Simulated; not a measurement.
# Sb2Ho6Fe, r2SCAN: a self-consistent calculation at fixed positions

Program: an electronic-structure code (development build), plane waves with its own PAW datasets. The cell matches entry 1531860 of the Crystallography Open Database, at 0.996 times its volume per atom.

## Input

Lengths are in Å, energies in eV and positions fractional. Keys for the starting density, mixing and convergence are left out.

```yaml
crystal:
  lattice:
    - [8.072822, 0.0, 0.0]
    - [-4.036411, 6.991273, 0.0]
    - [0.0, 0.0, 4.133764]
  atoms:
    - { symbol: Sb, position: [0.3333, 0.6667, 0.0] }
    - { symbol: Sb, position: [0.6667, 0.3333, 0.0] }
    - { symbol: Ho, position: [0.599, 0.0, 0.5] }
    - { symbol: Ho, position: [0.401, 0.401, 0.5] }
    - { symbol: Ho, position: [0.0, 0.599, 0.5] }
    - { symbol: Fe, position: [0.0, 0.0, 0.5] }
    - { symbol: Ho, position: [0.235, 0.0, 0.0] }
    - { symbol: Ho, position: [0.765, 0.765, 0.0] }
    - { symbol: Ho, position: [0.0, 0.235, 0.0] }
kpoints:
  mp_grid: { grid: [3, 3, 4], shift: [0.0, 0.0, 0.5] }
magnetization:
  spin_polarized: false
scf:
  occupations: { method: fermi_dirac, width: 0.0942 }
  lower_state_search: standard
hamiltonian:
  pseudopotentials: { kind: paw }
  xc: r2scan
basis:
  ecutwfc: 500
```

## Result

- Free energy: -85456.5234 eV per cell, -9495.1693 eV per atom (its zero depends on the PAW datasets)
- Energy extrapolated to zero smearing: -85455.4947 eV per cell
- Valence electrons: 172
- k-points at the start of the run: 18 (the crystal's symmetry wasn't imposed)
- Spin: not polarised

Electrons near each atom are the smooth valence density's integral over a sphere (radii in Å: Sb 1.40, Ho 1.40, Fe 1.40). The spheres may overlap, only waves up to 11 Å⁻¹ are summed, and the values aren't ionic charges.

| Atom | Electrons |
|---|---|
| Sb 1 | 13.35 |
| Sb 2 | 13.35 |
| Ho 3 | 18.91 |
| Ho 4 | 18.91 |
| Ho 5 | 18.91 |
| Fe 6 | 15.67 |
| Ho 7 | 19.01 |
| Ho 8 | 19.01 |
| Ho 9 | 19.01 |

Long-wave Fourier components of the smooth valence density, as its integral over the cell times exp(-iG·r), in electrons:

| h k l | d, Å | Re | Im |
|---|---|---|---|
| 0 1 0 | 6.991 | 12.4 | 0.00 |
| 1 0 0 | 6.991 | 12.4 | 0.00 |
| 1 -1 0 | 6.991 | 12.4 | 0.00 |
| 0 0 1 | 4.134 | 8.92 | 0.00 |
| 1 1 0 | 4.036 | 1.77 | 4.98 |
| 1 -2 0 | 4.036 | 1.77 | 4.98 |
| 2 -1 0 | 4.036 | 1.77 | -4.98 |
| 0 1 1 | 3.558 | 4.47 | -0.01 |
| 0 1 -1 | 3.558 | 4.46 | -0.01 |
| 1 0 1 | 3.558 | 4.47 | -0.01 |
| 1 0 -1 | 3.558 | 4.46 | -0.01 |
| 1 -1 1 | 3.558 | 4.47 | 0.00 |
| 1 -1 -1 | 3.558 | 4.47 | 0.00 |
| 0 2 0 | 3.496 | 12.4 | 0.01 |

This state isn't known to be the ground state.
